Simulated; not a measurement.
# VCu3C4, PBE: a self-consistent calculation at fixed positions

Program: an electronic-structure code (development build), plane waves with its own PAW datasets. The cell is a known structure type with other elements put in, then strained and with its atoms displaced. It was generated, and needn't be a real material.

## Input

Lengths are in Å, energies in eV and positions fractional. Keys for the starting density, mixing and convergence are left out.

```yaml
crystal:
  lattice:
    - [4.636444, 0.020295, 0.010879]
    - [0.020295, 4.475445, 0.063032]
    - [0.010879, 0.063032, 4.408964]
  atoms:
    - { symbol: V, position: [0.976276, 0.999596, 0.997803] }
    - { symbol: Cu, position: [0.504805, 0.027601, 0.007895] }
    - { symbol: Cu, position: [0.99972, 0.485573, 0.014494] }
    - { symbol: Cu, position: [0.007793, 0.985159, 0.485757] }
    - { symbol: C, position: [0.268726, 0.252695, 0.243043] }
    - { symbol: C, position: [0.241403, 0.792547, 0.747164] }
    - { symbol: C, position: [0.754996, 0.77751, 0.229548] }
    - { symbol: C, position: [0.768362, 0.235749, 0.735634] }
kpoints:
  mp_grid: { grid: [4, 4, 4], shift: [0.0, 0.0, 0.0] }
magnetization:
  spin_polarized: false
scf:
  occupations: { method: fermi_dirac }
  lower_state_search: "off"
hamiltonian:
  pseudopotentials: { kind: paw }
  xc: pbe
basis:
  ecutwfc: 420
```

## Result

- Free energy: -23775.5445 eV per cell, -2971.9431 eV per atom (its zero depends on the PAW datasets)
- Energy extrapolated to zero smearing: -23775.4622 eV per cell
- Valence electrons: 86
- k-points at the start of the run: 36
- Spin: not polarised

Electrons near each atom are the smooth valence density's integral over a sphere (radii in Å: V 1.40, Cu 1.40, C 1.06). The spheres may overlap, only waves up to 11 Å⁻¹ are summed, and the values aren't ionic charges.

| Atom | Electrons |
|---|---|
| V 1 | 14.68 |
| Cu 2 | 19.85 |
| Cu 3 | 19.53 |
| Cu 4 | 20.03 |
| C 5 | 3.73 |
| C 6 | 3.78 |
| C 7 | 4.01 |
| C 8 | 3.80 |

Long-wave Fourier components of the smooth valence density, as its integral over the cell times exp(-iG·r), in electrons:

| h k l | d, Å | Re | Im |
|---|---|---|---|
| 1 0 0 | 4.636 | 27.4 | 1.34 |
| 0 1 0 | 4.474 | 28.3 | -2.91 |
| 0 0 1 | 4.408 | 27.0 | -3.65 |
| 1 1 0 | 3.234 | -5.66 | 3.91 |
| 1 -1 0 | 3.205 | -5.81 | -1.75 |
| 1 0 1 | 3.202 | -5.98 | 1.39 |
| 1 0 -1 | 3.187 | -5.97 | 3.73 |
| 0 1 1 | 3.185 | -5.98 | -4.95 |
| 0 1 -1 | 3.096 | -5.84 | -4.73 |
| 1 1 1 | 2.637 | -31.9 | 10.7 |
| 1 -1 -1 | 2.614 | -32.0 | 9.10 |
| 1 1 -1 | 2.578 | -34.0 | -6.19 |
| 1 -1 1 | 2.571 | -31.6 | -4.31 |
| 2 0 0 | 2.318 | 37.8 | 0.73 |

This state isn't known to be the ground state.
